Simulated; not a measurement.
# Cr2F4, PBE with spin-orbit coupling: a self-consistent calculation at fixed positions

Program: an electronic-structure code (development build), plane waves with its own PAW datasets. The cell is a known structure type with other elements put in, at an estimated volume. It was generated, and needn't be a real material.

## Input

Lengths are in Å, energies in eV and positions fractional. Keys for the starting density, mixing and convergence are left out.

```yaml
crystal:
  lattice:
    - [4.531731, 0.0, 0.0]
    - [0.0, 4.482366, 0.0]
    - [-0.380725, 0.0, 3.255668]
  atoms:
    - { symbol: Cr, position: [0.0, 0.0, 0.0], spin: 3, spin_axis: [-0.11615, 0.0, 0.99323] }
    - { symbol: Cr, position: [0.5, 0.5, 0.5], spin: -3, spin_axis: [-0.11615, 0.0, 0.99323] }
    - { symbol: F, position: [0.3, 0.3, 0.044] }
    - { symbol: F, position: [0.2, 0.8, 0.456] }
    - { symbol: F, position: [0.7, 0.7, 0.956] }
    - { symbol: F, position: [0.8, 0.2, 0.544] }
kpoints:
  mp_grid: { grid: [4, 4, 6], shift: [0.5, 0.0, 0.5] }
magnetization:
  noncollinear: true
  spin_orbit: true
scf:
  occupations: { method: fermi_dirac }
hamiltonian:
  pseudopotentials: { kind: paw_fr }
  xc: pbe
basis:
  ecutwfc: 420
```

## Result

- Free energy: -9990.3989 eV per cell, -1665.0665 eV per atom (its zero depends on the PAW datasets)
- Energy extrapolated to zero smearing: -9990.3975 eV per cell
- Valence electrons: 56
- k-points at the start of the run: 36
- Spin: spinor wavefunctions
- Total spin moment of the cell: about (0.0, 0.0, 0.0) μB

Electrons near each atom are the smooth valence density's integral over a sphere (radii in Å: Cr 1.40, F 0.96). The spheres may overlap, only waves up to 11 Å⁻¹ are summed, and the values aren't ionic charges. The spin moments are the program's own, under a smooth weight round each atom that overlaps its neighbours', so an atom can show some of a neighbour's spin and they needn't add up to the total.

| Atom | Electrons | Spin moment (x, y, z), μB |
|---|---|---|
| Cr 1 | 14.08 | -1.98, 0.00, 2.56 |
| Cr 2 | 14.08 | 1.98, 0.00, -2.56 |
| F 3 | 6.81 | 0.07, 0.00, -0.09 |
| F 4 | 6.81 | -0.07, 0.00, 0.09 |
| F 5 | 6.81 | 0.07, 0.00, -0.09 |
| F 6 | 6.81 | -0.07, 0.00, 0.09 |

Long-wave Fourier components of the smooth valence density, as its integral over the cell times exp(-iG·r), in electrons:

| h k l | d, Å | Re | Im |
|---|---|---|---|
| 1 1 0 | 3.176 | 21.6 | 0.00 |
| 1 -1 0 | 3.176 | 21.6 | 0.00 |
| 1 0 -1 | 2.797 | 17.1 | 0.00 |
| 0 1 1 | 2.634 | 11.2 | 0.00 |
| 0 1 -1 | 2.634 | 11.2 | 0.00 |
| 1 0 1 | 2.503 | 5.78 | 0.00 |
| 1 1 -1 | 2.373 | -17.8 | 0.00 |
| 1 -1 -1 | 2.373 | 17.8 | 0.00 |
| 2 0 0 | 2.251 | 0.73 | 0.00 |
| 0 2 0 | 2.241 | 0.73 | 0.00 |
| 1 1 1 | 2.186 | -13.9 | 0.00 |
| 1 -1 1 | 2.186 | 13.9 | 0.00 |
| 2 1 0 | 2.011 | 9.09 | 0.00 |
| 2 -1 0 | 2.011 | -9.09 | 0.00 |

This state isn't known to be the ground state.
